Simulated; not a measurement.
# Au2YbSi2, r2SCAN +U: a self-consistent calculation at fixed positions

Program: an electronic-structure code (development build), plane waves with its own PAW datasets. The cell is a known structure type with other elements put in, at an estimated volume. It was generated, and needn't be a real material.

## Input

Lengths are in Å, energies in eV and positions fractional. Keys for the starting density, mixing and convergence are left out.

```yaml
crystal:
  lattice:
    - [0.0, 4.169384, 0.0]
    - [4.169384, 0.0, 0.0]
    - [2.084692, 2.084692, -4.842886]
  atoms:
    - { symbol: Au, position: [0.75, 0.25, 0.5] }
    - { symbol: Au, position: [0.25, 0.75, 0.5] }
    - { symbol: Yb, position: [0.0, 0.0, 0.0] }
    - { symbol: Si, position: [0.39, 0.39, 0.22] }
    - { symbol: Si, position: [0.61, 0.61, 0.78] }
kpoints:
  mp_grid: { grid: [5, 5, 4], shift: [0.5, 0.5, 0.5] }
magnetization:
  spin_polarized: false
scf:
  occupations: { method: fermi_dirac }
hamiltonian:
  pseudopotentials: { kind: paw }
  xc: r2scan
  hubbard:
    projectors: all-electron-ortho-atomic
    sites: [{ species: Yb, l: f, u_eff: 2.8 }]
basis:
  ecutwfc: 500
```

## Result

- Free energy: -41413.0929 eV per cell, -8282.6186 eV per atom (its zero depends on the PAW datasets)
- Energy extrapolated to zero smearing: -41413.0674 eV per cell
- Valence electrons: 70
- k-points at the start of the run: 30
- Spin: not polarised

Electrons near each atom are the smooth valence density's integral over a sphere (radii in Å: Au 1.40, Yb 1.40, Si 1.40). The spheres may overlap, only waves up to 11 Å⁻¹ are summed, and the values aren't ionic charges.

| Atom | Electrons |
|---|---|
| Au 1 | 18.21 |
| Au 2 | 18.21 |
| Yb 3 | 22.14 |
| Si 4 | 3.94 |
| Si 5 | 3.94 |

Eigenvalues of the Hubbard occupation matrices (for one spin):

- Yb 3 4f: 0.98 0.98 0.98 0.98 0.99 0.99 0.99

Long-wave Fourier components of the smooth valence density, as its integral over the cell times exp(-iG·r), in electrons:

| h k l | d, Å | Re | Im |
|---|---|---|---|
| 0 0 1 | 4.843 | -9.88 | 0.00 |
| 0 1 0 | 3.830 | 15.8 | 0.00 |
| 0 1 1 | 3.830 | 15.8 | 0.00 |
| 1 0 0 | 3.830 | 15.8 | 0.00 |
| 1 0 1 | 3.830 | 15.8 | 0.00 |
| 1 1 1 | 2.948 | -4.73 | 0.00 |
| 1 -1 0 | 2.948 | -4.73 | 0.00 |
| 0 1 2 | 2.553 | 15.3 | 0.00 |
| 0 1 -1 | 2.553 | 15.3 | 0.00 |
| 1 0 2 | 2.553 | 15.3 | 0.00 |
| 1 0 -1 | 2.553 | 15.3 | 0.00 |
| 1 1 0 | 2.518 | 34.5 | 0.00 |
| 1 1 2 | 2.518 | 34.5 | 0.00 |
| 1 -1 1 | 2.518 | 34.5 | 0.00 |

This state isn't known to be the ground state.
